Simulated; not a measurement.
# Ir, r2SCAN: a self-consistent calculation at fixed positions

Program: an electronic-structure code (development build), plane waves with its own PAW datasets. The system is an isolated atom, molecule or cluster in a periodic box.

## Input

Lengths are in Å, energies in eV and positions fractional. Keys for the starting density, mixing and convergence are left out.

```yaml
crystal:
  lattice:
    - [8.774527, 0.0, 0.0]
    - [0.0, 11.091846, 0.0]
    - [0.0, 0.0, 8.472455]
  atoms:
    - { symbol: Ir, position: [0.037831, 0.157701, 0.695047] }
kpoints:
  mp_grid: { grid: [1, 1, 1], shift: [0.0, 0.0, 0.0] }
magnetization:
  spin_polarized: false
scf:
  occupations: { method: fermi_dirac }
  lower_state_search: "off"
hamiltonian:
  pseudopotentials: { kind: paw }
  xc: r2scan
basis:
  ecutwfc: 500
```

## Result

- Free energy: -11939.5911 eV per cell, -11939.5911 eV per atom (its zero depends on the PAW datasets)
- Energy extrapolated to zero smearing: -11939.2640 eV per cell
- Valence electrons: 17
- k-points at the start of the run: 1
- Spin: not polarised

Electrons near each atom are the smooth valence density's integral over a sphere (radii in Å: Ir 1.40). The spheres may overlap, only waves up to 11 Å⁻¹ are summed, and the values aren't ionic charges.

| Atom | Electrons |
|---|---|
| Ir 1 | 15.32 |

Long-wave Fourier components of the smooth valence density, as its integral over the cell times exp(-iG·r), in electrons:

| h k l | d, Å | Re | Im |
|---|---|---|---|
| 0 1 0 | 11.092 | 8.91 | -13.6 |
| 1 0 0 | 8.774 | 15.4 | -3.72 |
| 0 0 1 | 8.473 | -5.33 | 14.8 |
| 1 1 0 | 6.882 | 5.09 | -14.3 |
| 1 -1 0 | 6.882 | 11.1 | 10.4 |
| 0 1 1 | 6.733 | 9.07 | 12.0 |
| 0 1 -1 | 6.733 | -14.7 | -3.50 |
| 1 0 1 | 6.095 | -1.58 | 14.6 |
| 1 0 -1 | 6.095 | -8.09 | -12.3 |
| 0 2 0 | 5.546 | -5.71 | -13.1 |
| 1 1 1 | 5.342 | 10.9 | 8.95 |
| 1 1 -1 | 5.342 | -14.1 | 0.04 |
| 1 -1 1 | 5.342 | -12.6 | 6.42 |
| 1 -1 -1 | 5.342 | 5.60 | -12.9 |

A later search on this cell and these settings reached a state 14 meV per atom lower, so the state above isn't the ground state.
